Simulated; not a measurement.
# BiZr, PBE: a self-consistent calculation at fixed positions

Program: an electronic-structure code (development build), plane waves with its own PAW datasets. The cell is a known structure type with other elements put in, then strained and with its atoms displaced. It was generated, and needn't be a real material.

## Input

Lengths are in Å, energies in eV and positions fractional. Keys for the starting density, mixing and convergence are left out.

```yaml
crystal:
  lattice:
    - [0.011318, 2.976747, 3.013527]
    - [2.985255, 0.040945, 2.9839]
    - [2.996171, 2.958037, 0.030029]
  atoms:
    - { symbol: Bi, position: [0.941843, 0.008857, 0.044755] }
    - { symbol: Zr, position: [0.427371, 0.460599, 0.474211] }
kpoints:
  mp_grid: { grid: [5, 5, 5], shift: [0.5, 0.0, 0.5] }
magnetization:
  spin_polarized: false
scf:
  occupations: { method: fermi_dirac }
  lower_state_search: "off"
hamiltonian:
  pseudopotentials: { kind: paw }
  xc: pbe
basis:
  ecutwfc: 420
```

## Result

- Free energy: -16579.9135 eV per cell, -8289.9567 eV per atom (its zero depends on the PAW datasets)
- Energy extrapolated to zero smearing: -16579.8829 eV per cell
- Valence electrons: 27
- k-points at the start of the run: 63
- Spin: not polarised

Electrons near each atom are the smooth valence density's integral over a sphere (radii in Å: Bi 1.40, Zr 1.40). The spheres may overlap, only waves up to 11 Å⁻¹ are summed, and the values aren't ionic charges.

| Atom | Electrons |
|---|---|
| Bi 1 | 13.21 |
| Zr 2 | 10.09 |

Long-wave Fourier components of the smooth valence density, as its integral over the cell times exp(-iG·r), in electrons:

| h k l | d, Å | Re | Im |
|---|---|---|---|
| 1 1 1 | 3.463 | 4.72 | -5.02 |
| 1 0 0 | 3.446 | 2.39 | 0.24 |
| 0 0 1 | 3.417 | 1.99 | -3.63 |
| 0 1 0 | 3.400 | 2.45 | -2.17 |
| 0 1 1 | 2.985 | 12.7 | -0.23 |
| 1 1 0 | 2.983 | 11.9 | 6.19 |
| 1 0 1 | 2.946 | 12.4 | 4.01 |
| 2 1 1 | 2.118 | 5.33 | 5.29 |
| 1 2 1 | 2.110 | 6.36 | 3.04 |
| 1 0 -1 | 2.110 | 7.16 | 3.90 |
| 1 1 2 | 2.105 | 6.44 | 1.81 |
| 1 -1 0 | 2.089 | 7.61 | 2.62 |
| 0 1 -1 | 2.076 | 7.93 | 1.33 |
| 2 2 1 | 1.808 | 3.33 | -1.48 |

This state isn't known to be the ground state.
